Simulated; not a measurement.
# Th2Mg4, a composed functional: a self-consistent calculation at fixed positions

Program: an electronic-structure code (development build), plane waves with its own PAW datasets. The cell is strained, with displaced atoms. It was generated, and needn't be a real material.

## Input

Lengths are in Å, energies in eV and positions fractional. Keys for the starting density, mixing and convergence are left out.

```yaml
crystal:
  lattice:
    - [-0.018322, 4.301649, 4.359893]
    - [4.367401, -0.027111, 4.368682]
    - [4.33181, 4.274847, 0.00848]
  atoms:
    - { symbol: Th, position: [0.004854, 0.987462, 0.029271] }
    - { symbol: Th, position: [0.249547, 0.188805, 0.266919] }
    - { symbol: Mg, position: [0.684815, 0.636984, 0.573396] }
    - { symbol: Mg, position: [0.108236, 0.619029, 0.652846] }
    - { symbol: Mg, position: [0.624984, 0.571826, 0.123217] }
    - { symbol: Mg, position: [0.574433, 0.039015, 0.719903] }
kpoints:
  mp_grid: { grid: [2, 2, 2], shift: [0, 0, 0] }
magnetization:
  spin_polarized: false
scf:
  occupations: { method: fermi_dirac }
hamiltonian:
  pseudopotentials: { kind: paw }
  xc: { preset: r2scan0, exx: 0.329 }
basis:
  ecutwfc: 500
```

## Result

The hybrid ran on the mesh above. Its free energy and density were then corrected to a 4×4×4 mesh, by adding the change that an r2SCAN run showed between the two meshes.

- Free energy: -34184.0203 eV per cell, -5697.3367 eV per atom (its zero depends on the PAW datasets)
- Valence electrons: 64
- k-points at the start of the run: 8
- Spin: not polarised

Electrons near each atom are the smooth valence density's integral over a sphere (radii in Å: Th 1.40, Mg 1.40). The spheres may overlap, only waves up to 11 Å⁻¹ are summed, and the values aren't ionic charges.

| Atom | Electrons |
|---|---|
| Th 1 | 8.41 |
| Th 2 | 8.39 |
| Mg 3 | 9.00 |
| Mg 4 | 8.96 |
| Mg 5 | 8.97 |
| Mg 6 | 9.03 |

Long-wave Fourier components of the smooth valence density, as its integral over the cell times exp(-iG·r), in electrons:

| h k l | d, Å | Re | Im |
|---|---|---|---|
| 0 1 0 | 5.039 | -0.75 | 7.56 |
| 1 0 0 | 5.026 | -2.83 | 4.56 |
| 1 1 1 | 4.997 | -2.02 | -9.62 |
| 0 0 1 | 4.984 | -1.41 | 4.34 |
| 1 1 0 | 4.360 | -7.82 | -3.90 |
| 0 1 1 | 4.359 | -1.17 | -2.76 |
| 1 0 1 | 4.302 | -2.30 | -0.43 |
| 1 2 1 | 3.089 | 7.50 | 2.97 |
| 1 -1 0 | 3.081 | 6.78 | -5.26 |
| 1 0 -1 | 3.076 | 3.28 | 0.14 |
| 0 1 -1 | 3.062 | 10.8 | -7.27 |
| 2 1 1 | 3.062 | 6.58 | 9.71 |
| 1 1 2 | 3.043 | 7.18 | -8.26 |
| 0 2 1 | 2.637 | 11.3 | 11.5 |

This state isn't known to be the ground state.
